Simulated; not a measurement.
# H3LiEu, PBE: a self-consistent calculation at fixed positions

Program: an electronic-structure code (development build), plane waves with its own PAW datasets. The cell is strained, with displaced atoms. It was generated, and needn't be a real material.

## Input

Lengths are in Å, energies in eV and positions fractional. Keys for the starting density, mixing and convergence are left out.

```yaml
crystal:
  lattice:
    - [3.825364, 0.074531, 0.110793]
    - [0.074531, 3.82302, -0.137229]
    - [0.110793, -0.137229, 3.76154]
  atoms:
    - { symbol: H, position: [0.500865, 0.999043, 0.002091] }
    - { symbol: H, position: [0.005597, 0.494463, 0.993403] }
    - { symbol: H, position: [0.000251, 0.007994, 0.505168] }
    - { symbol: Li, position: [0.996257, 0.008519, 0.002222] }
    - { symbol: Eu, position: [0.493951, 0.505038, 0.504495] }
kpoints:
  mp_grid: { grid: [5, 5, 5], shift: [0.0, 0.5, 0.0] }
magnetization:
  spin_polarized: false
scf:
  occupations: { method: fermi_dirac }
  lower_state_search: "off"
hamiltonian:
  pseudopotentials: { kind: paw }
  xc: pbe
basis:
  ecutwfc: 420
```

## Result

- Free energy: -9014.4192 eV per cell, -1802.8838 eV per atom (its zero depends on the PAW datasets)
- Energy extrapolated to zero smearing: -9014.0415 eV per cell
- Valence electrons: 23
- k-points at the start of the run: 63
- Spin: not polarised

Electrons near each atom are the smooth valence density's integral over a sphere (radii in Å: H 0.66, Li 1.40, Eu 1.40). The spheres may overlap, only waves up to 11 Å⁻¹ are summed, and the values aren't ionic charges.

| Atom | Electrons |
|---|---|
| H 1 | 0.63 |
| H 2 | 0.63 |
| H 3 | 0.63 |
| Li 4 | 3.11 |
| Eu 5 | 14.72 |

Long-wave Fourier components of the smooth valence density, as its integral over the cell times exp(-iG·r), in electrons:

| h k l | d, Å | Re | Im |
|---|---|---|---|
| 1 0 0 | 3.818 | -8.56 | -0.42 |
| 0 1 0 | 3.813 | -8.56 | 0.18 |
| 0 0 1 | 3.749 | -8.45 | 0.35 |
| 0 1 -1 | 2.778 | 10.1 | -0.07 |
| 1 0 1 | 2.760 | 10.0 | 0.15 |
| 1 1 0 | 2.757 | 10.0 | -0.03 |
| 1 -1 0 | 2.643 | 9.63 | 0.82 |
| 1 0 -1 | 2.598 | 9.47 | 0.55 |
| 0 1 1 | 2.580 | 9.41 | -0.62 |
| 1 -1 1 | 2.262 | -7.25 | -0.17 |
| 1 1 -1 | 2.231 | -7.10 | -0.24 |
| 1 1 1 | 2.211 | -7.00 | 0.11 |
| 1 -1 -1 | 2.071 | -6.22 | -0.46 |
| 2 0 0 | 1.909 | 8.25 | 0.45 |

This state isn't known to be the ground state.
